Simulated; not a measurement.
# BrAl3N, r2SCANh: a self-consistent calculation at fixed positions

Program: an electronic-structure code (development build), plane waves with its own PAW datasets. The cell is a known structure type with other elements put in, at an estimated volume. It was generated, and needn't be a real material.

## Input

Lengths are in Å, energies in eV and positions fractional. Keys for the starting density, mixing and convergence are left out.

```yaml
crystal:
  lattice:
    - [4.216278, 0.0, 0.0]
    - [0.0, 4.216278, 0.0]
    - [0.0, 0.0, 4.216278]
  atoms:
    - { symbol: Br, position: [0.0, 0.0, 0.0] }
    - { symbol: Al, position: [0.0, 0.5, 0.5] }
    - { symbol: Al, position: [0.5, 0.0, 0.5] }
    - { symbol: Al, position: [0.5, 0.5, 0.0] }
    - { symbol: "N", position: [0.5, 0.5, 0.5] }
kpoints:
  mp_grid: { grid: [3, 3, 3], shift: [0, 0, 0] }
magnetization:
  spin_polarized: false
scf:
  occupations: { method: fermi_dirac }
hamiltonian:
  pseudopotentials: { kind: paw }
  xc: r2scanh
basis:
  ecutwfc: 500
```

## Result

The hybrid ran on the mesh above. Its free energy and density were then corrected to a 4×4×4 mesh, by adding the change that an r2SCAN run showed between the two meshes.

- Free energy: -4795.0224 eV per cell, -959.0045 eV per atom (its zero depends on the PAW datasets)
- Valence electrons: 21
- k-points at the start of the run: 4
- Spin: not polarised

Electrons near each atom are the smooth valence density's integral over a sphere (radii in Å: Br 1.40, Al 1.40, N 1.02). The spheres may overlap, only waves up to 11 Å⁻¹ are summed, and the values aren't ionic charges.

| Atom | Electrons |
|---|---|
| Br 1 | 6.14 |
| Al 2 | 2.17 |
| Al 3 | 2.17 |
| Al 4 | 2.17 |
| N 5 | 4.97 |

Long-wave Fourier components of the smooth valence density, as its integral over the cell times exp(-iG·r), in electrons:

| h k l | d, Å | Re | Im |
|---|---|---|---|
| 0 0 1 | 4.216 | -0.96 | 0.00 |
| 0 1 0 | 4.216 | -0.96 | 0.00 |
| 1 0 0 | 4.216 | -0.96 | 0.00 |
| 0 1 1 | 2.981 | 5.71 | 0.00 |
| 0 1 -1 | 2.981 | 5.71 | 0.00 |
| 1 0 1 | 2.981 | 5.71 | 0.00 |
| 1 0 -1 | 2.981 | 5.71 | 0.00 |
| 1 1 0 | 2.981 | 5.71 | 0.00 |
| 1 -1 0 | 2.981 | 5.71 | 0.00 |
| 1 1 1 | 2.434 | -0.98 | 0.00 |
| 1 1 -1 | 2.434 | -0.98 | 0.00 |
| 1 -1 1 | 2.434 | -0.98 | 0.00 |
| 1 -1 -1 | 2.434 | -0.98 | 0.00 |
| 0 0 2 | 2.108 | 3.11 | 0.00 |

This state isn't known to be the ground state.
